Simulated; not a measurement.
# F2S2Er2, ωPBEh: a self-consistent calculation at fixed positions

Program: an electronic-structure code (development build), plane waves with its own PAW datasets. The cell matches entry 1532174 of the Crystallography Open Database, at 1.003 times its volume per atom.

## Input

Lengths are in Å, energies in eV and positions fractional. Keys for the starting density, mixing and convergence are left out.

```yaml
crystal:
  lattice:
    - [3.75015199, 0.0, 0.0]
    - [0.0, 3.75015199, 0.0]
    - [0.0, 0.0, 6.82076976]
  atoms:
    - { symbol: F, position: [0.75, 0.25, 0.0] }
    - { symbol: F, position: [0.25, 0.75, 0.0] }
    - { symbol: S, position: [0.25, 0.25, 0.6449] }
    - { symbol: S, position: [0.75, 0.75, 0.3551] }
    - { symbol: Er, position: [0.25, 0.25, 0.22864] }
    - { symbol: Er, position: [0.75, 0.75, 0.77136] }
kpoints:
  mp_grid: { grid: [3, 3, 2], shift: [0, 0, 0] }
magnetization:
  spin_polarized: false
scf:
  occupations: { method: methfessel_paxton, width: 0.1323 }
hamiltonian:
  pseudopotentials: { kind: paw }
  xc: wpbeh
basis:
  ecutwfc: 420
```

## Result

The hybrid ran on the mesh above. Its free energy and density were then corrected to a 5×5×3 mesh, by adding the change that a PBE run showed between the two meshes.

- Free energy: -27585.3647 eV per cell, -4597.5608 eV per atom (its zero depends on the PAW datasets)
- Valence electrons: 70
- Spin: not polarised

Electrons near each atom are the smooth valence density's integral over a sphere (radii in Å: F 0.96, S 1.32, Er 1.40). The spheres may overlap, only waves up to 11 Å⁻¹ are summed, and the values aren't ionic charges.

| Atom | Electrons |
|---|---|
| F 1 | 6.77 |
| F 2 | 6.77 |
| S 3 | 5.41 |
| S 4 | 5.41 |
| Er 5 | 19.87 |
| Er 6 | 19.87 |

Long-wave Fourier components of the smooth valence density, as its integral over the cell times exp(-iG·r), in electrons:

| h k l | d, Å | Re | Im |
|---|---|---|---|
| 0 0 1 | 6.821 | 12.3 | 0.00 |
| 0 0 2 | 3.410 | -20.1 | 0.00 |
| 0 1 1 | 3.286 | -25.4 | 0.00 |
| 0 1 -1 | 3.286 | 25.4 | 0.01 |
| 1 0 1 | 3.286 | -25.4 | 0.00 |
| 1 0 -1 | 3.286 | 25.4 | -0.01 |
| 1 1 0 | 2.652 | -20.5 | 0.00 |
| 1 -1 0 | 2.652 | 20.5 | -0.02 |
| 0 1 2 | 2.523 | -10.3 | 0.00 |
| 0 1 -2 | 2.523 | 10.4 | -0.01 |
| 1 0 2 | 2.523 | -10.3 | 0.00 |
| 1 0 -2 | 2.523 | 10.4 | 0.01 |
| 1 1 1 | 2.471 | 8.55 | 0.00 |
| 1 1 -1 | 2.471 | 8.54 | 0.00 |

This state isn't known to be the ground state.
